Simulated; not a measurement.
# Mg2O6NaOs, PBE0: a self-consistent calculation at fixed positions

Program: an electronic-structure code (development build), plane waves with its own PAW datasets. The cell is a known structure type with other elements put in, at an estimated volume. It was generated, and needn't be a real material.

## Input

Lengths are in Å, energies in eV and positions fractional. Keys for the starting density, mixing and convergence are left out.

```yaml
crystal:
  lattice:
    - [0.0, 3.717402, 3.717402]
    - [3.717402, 0.0, 3.717402]
    - [3.717402, 3.717402, 0.0]
  atoms:
    - { symbol: Mg, position: [0.25, 0.25, 0.25] }
    - { symbol: Mg, position: [0.75, 0.75, 0.75] }
    - { symbol: O, position: [0.7744, 0.2256, 0.2256] }
    - { symbol: O, position: [0.2256, 0.7744, 0.2256] }
    - { symbol: O, position: [0.2256, 0.7744, 0.7744] }
    - { symbol: O, position: [0.7744, 0.2256, 0.7744] }
    - { symbol: O, position: [0.2256, 0.2256, 0.7744] }
    - { symbol: O, position: [0.7744, 0.7744, 0.2256] }
    - { symbol: Na, position: [0.5, 0.5, 0.5] }
    - { symbol: Os, position: [0.0, 0.0, 0.0] }
kpoints:
  mp_grid: { grid: [3, 3, 3], shift: [0, 0, 0] }
magnetization:
  spin_polarized: false
scf:
  occupations: { method: fermi_dirac }
hamiltonian:
  pseudopotentials: { kind: paw }
  xc: pbe0
basis:
  ecutwfc: 420
```

## Result

The hybrid ran on the mesh above. Its free energy and density were then corrected to a 4×4×4 mesh, by adding the change that a PBE run showed between the two meshes.

- Free energy: -20113.1406 eV per cell, -2011.3141 eV per atom (its zero depends on the PAW datasets)
- Valence electrons: 81
- k-points at the start of the run: 4
- Spin: not polarised

Electrons near each atom are the smooth valence density's integral over a sphere (radii in Å: Mg 1.40, O 0.95, Na 1.40, Os 1.40). The spheres may overlap, only waves up to 11 Å⁻¹ are summed, and the values aren't ionic charges.

| Atom | Electrons |
|---|---|
| Mg 1 | 8.53 |
| Mg 2 | 8.53 |
| O 3 | 6.02 |
| O 4 | 6.02 |
| O 5 | 6.02 |
| O 6 | 6.02 |
| O 7 | 6.02 |
| O 8 | 6.02 |
| Na 9 | 9.54 |
| Os 10 | 19.69 |

Long-wave Fourier components of the smooth valence density, as its integral over the cell times exp(-iG·r), in electrons:

| h k l | d, Å | Re | Im |
|---|---|---|---|
| 0 0 1 | 4.293 | 8.62 | 0.00 |
| 0 1 0 | 4.293 | 8.62 | 0.00 |
| 1 0 0 | 4.293 | 8.62 | 0.00 |
| 1 1 1 | 4.293 | 8.62 | 0.00 |
| 0 1 1 | 3.717 | 13.2 | 0.00 |
| 1 0 1 | 3.717 | 13.2 | 0.00 |
| 1 1 0 | 3.717 | 13.2 | 0.00 |
| 0 1 -1 | 2.629 | 19.6 | 0.00 |
| 1 0 -1 | 2.629 | 19.6 | 0.00 |
| 1 1 2 | 2.629 | 19.6 | 0.00 |
| 1 2 1 | 2.629 | 19.6 | 0.00 |
| 1 -1 0 | 2.629 | 19.6 | 0.00 |
| 2 1 1 | 2.629 | 19.6 | 0.00 |
| 0 2 1 | 2.242 | -0.64 | 0.00 |

This state isn't known to be the ground state.
